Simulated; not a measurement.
# NaBi4As3, PBE: a self-consistent calculation at fixed positions

Program: an electronic-structure code (development build), plane waves with its own PAW datasets. The cell is a known structure type with other elements put in, at an estimated volume. It was generated, and needn't be a real material.

## Input

Lengths are in Å, energies in eV and positions fractional. Keys for the starting density, mixing and convergence are left out.

```yaml
crystal:
  lattice:
    - [2.32827, 4.032676, 0.0]
    - [-2.32827, 4.032676, 0.0]
    - [0.0, -2.68845, 11.735955]
  atoms:
    - { symbol: Na, position: [0.5, 0.5, 0.5] }
    - { symbol: Bi, position: [0.09568, 0.09568, 0.28704] }
    - { symbol: Bi, position: [0.90432, 0.90432, 0.71296] }
    - { symbol: Bi, position: [0.29908, 0.29908, 0.89724] }
    - { symbol: Bi, position: [0.70092, 0.70092, 0.10276] }
    - { symbol: As, position: [0.22053, 0.22053, 0.66159] }
    - { symbol: As, position: [0.77947, 0.77947, 0.33841] }
    - { symbol: As, position: [0.0, 0.0, 0.0] }
kpoints:
  mp_grid: { grid: [5, 5, 2], shift: [0.0, 0.0, 0.5] }
magnetization:
  spin_polarized: false
scf:
  occupations: { method: fermi_dirac }
  lower_state_search: "off"
hamiltonian:
  pseudopotentials: { kind: paw }
  xc: pbe
basis:
  ecutwfc: 420
```

## Result

- Free energy: -65639.0747 eV per cell, -8204.8843 eV per atom (its zero depends on the PAW datasets)
- Energy extrapolated to zero smearing: -65638.9957 eV per cell
- Valence electrons: 114
- k-points at the start of the run: 15
- Spin: not polarised

Electrons near each atom are the smooth valence density's integral over a sphere (radii in Å: Na 1.40, Bi 1.40, As 1.40). The spheres may overlap, only waves up to 11 Å⁻¹ are summed, and the values aren't ionic charges.

| Atom | Electrons |
|---|---|
| Na 1 | 8.20 |
| Bi 2 | 12.85 |
| Bi 3 | 12.85 |
| Bi 4 | 12.85 |
| Bi 5 | 12.85 |
| As 6 | 14.10 |
| As 7 | 14.10 |
| As 8 | 13.93 |

Long-wave Fourier components of the smooth valence density, as its integral over the cell times exp(-iG·r), in electrons:

| h k l | d, Å | Re | Im |
|---|---|---|---|
| 0 0 1 | 11.736 | 6.69 | 0.00 |
| 0 0 2 | 5.868 | -5.67 | 0.00 |
| 0 1 0 | 4.006 | 19.4 | 0.00 |
| 1 0 0 | 4.006 | 19.4 | 0.00 |
| 1 1 -1 | 4.006 | 19.4 | 0.00 |
| 1 0 -1 | 3.931 | -12.0 | 0.00 |
| 0 1 -1 | 3.931 | -12.0 | 0.00 |
| 1 1 0 | 3.931 | -12.0 | 0.00 |
| 0 0 3 | 3.912 | 33.1 | 0.00 |
| 1 0 1 | 3.666 | 27.3 | 0.00 |
| 0 1 1 | 3.666 | 27.3 | 0.00 |
| 1 1 -2 | 3.666 | 27.3 | 0.00 |
| 1 0 -2 | 3.499 | -14.7 | 0.00 |
| 1 1 1 | 3.499 | -14.8 | 0.00 |

This state isn't known to be the ground state.
